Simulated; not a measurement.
# Os4O2F2Cl2, a composed functional: a self-consistent calculation at fixed positions

Program: an electronic-structure code (development build), plane waves with its own PAW datasets. The cell is a known structure type with other elements put in, at an estimated volume. It was generated, and needn't be a real material.

## Input

Lengths are in Å, energies in eV and positions fractional. Keys for the starting density, mixing and convergence are left out.

```yaml
crystal:
  lattice:
    - [-5.063566, 0.0, 0.0]
    - [0.0, -5.067814, 0.0]
    - [0.0, 2.533907, 5.548853]
  atoms:
    - { symbol: Os, position: [0.77954, 0.89651, 0.29302] }
    - { symbol: Os, position: [0.22046, 0.39651, 0.29302] }
    - { symbol: Os, position: [0.77954, 0.60349, 0.70698] }
    - { symbol: Os, position: [0.22046, 0.10349, 0.70698] }
    - { symbol: O, position: [0.0, 0.25, 0.5] }
    - { symbol: O, position: [0.0, 0.75, 0.5] }
    - { symbol: F, position: [0.5, 0.25, 0.5] }
    - { symbol: F, position: [0.5, 0.75, 0.5] }
    - { symbol: Cl, position: [0.7773, 0.25, 0.0] }
    - { symbol: Cl, position: [0.2227, 0.75, 0.0] }
kpoints:
  mp_grid: { grid: [2, 3, 2], shift: [0, 0, 0] }
magnetization:
  spin_polarized: false
scf:
  occupations: { method: cold, width: 0.064 }
hamiltonian:
  pseudopotentials: { kind: paw }
  xc: { exchange: pbe, correlation: pbe, exx: { coeff: 0.145 } }
basis:
  ecutwfc: 420
```

## Result

The hybrid ran on the mesh above. Its free energy and density were then corrected to a 4×4×3 mesh, by adding the change that a PBE run showed between the two meshes.

- Free energy: -50425.1237 eV per cell, -5042.5124 eV per atom (its zero depends on the PAW datasets)
- Valence electrons: 104
- k-points at the start of the run: 8
- Spin: not polarised

Electrons near each atom are the smooth valence density's integral over a sphere (radii in Å: Os 1.40, O 0.95, F 0.96, Cl 1.28). The spheres may overlap, only waves up to 11 Å⁻¹ are summed, and the values aren't ionic charges.

| Atom | Electrons |
|---|---|
| Os 1 | 14.66 |
| Os 2 | 14.66 |
| Os 3 | 14.66 |
| Os 4 | 14.66 |
| O 5 | 5.77 |
| O 6 | 5.77 |
| F 7 | 6.75 |
| F 8 | 6.75 |
| Cl 9 | 6.15 |
| Cl 10 | 6.15 |

Long-wave Fourier components of the smooth valence density, as its integral over the cell times exp(-iG·r), in electrons:

| h k l | d, Å | Re | Im |
|---|---|---|---|
| 0 0 1 | 5.549 | -26.6 | 0.00 |
| 1 0 0 | 5.064 | 9.47 | 0.00 |
| 1 0 1 | 3.740 | 1.43 | 0.00 |
| 1 0 -1 | 3.740 | 1.43 | 0.00 |
| 1 1 0 | 3.409 | -16.1 | 0.00 |
| 1 1 -1 | 3.409 | -16.2 | 0.00 |
| 1 -1 0 | 3.409 | 16.1 | 0.00 |
| 1 -1 1 | 3.409 | 16.2 | 0.00 |
| 0 0 2 | 2.774 | -3.77 | 0.00 |
| 1 1 1 | 2.573 | 33.0 | 0.00 |
| 1 1 -2 | 2.573 | 33.0 | 0.00 |
| 1 -1 2 | 2.573 | -33.0 | 0.00 |
| 1 -1 -1 | 2.573 | -33.0 | 0.00 |
| 0 2 -1 | 2.534 | -17.9 | 0.00 |

This state isn't known to be the ground state.
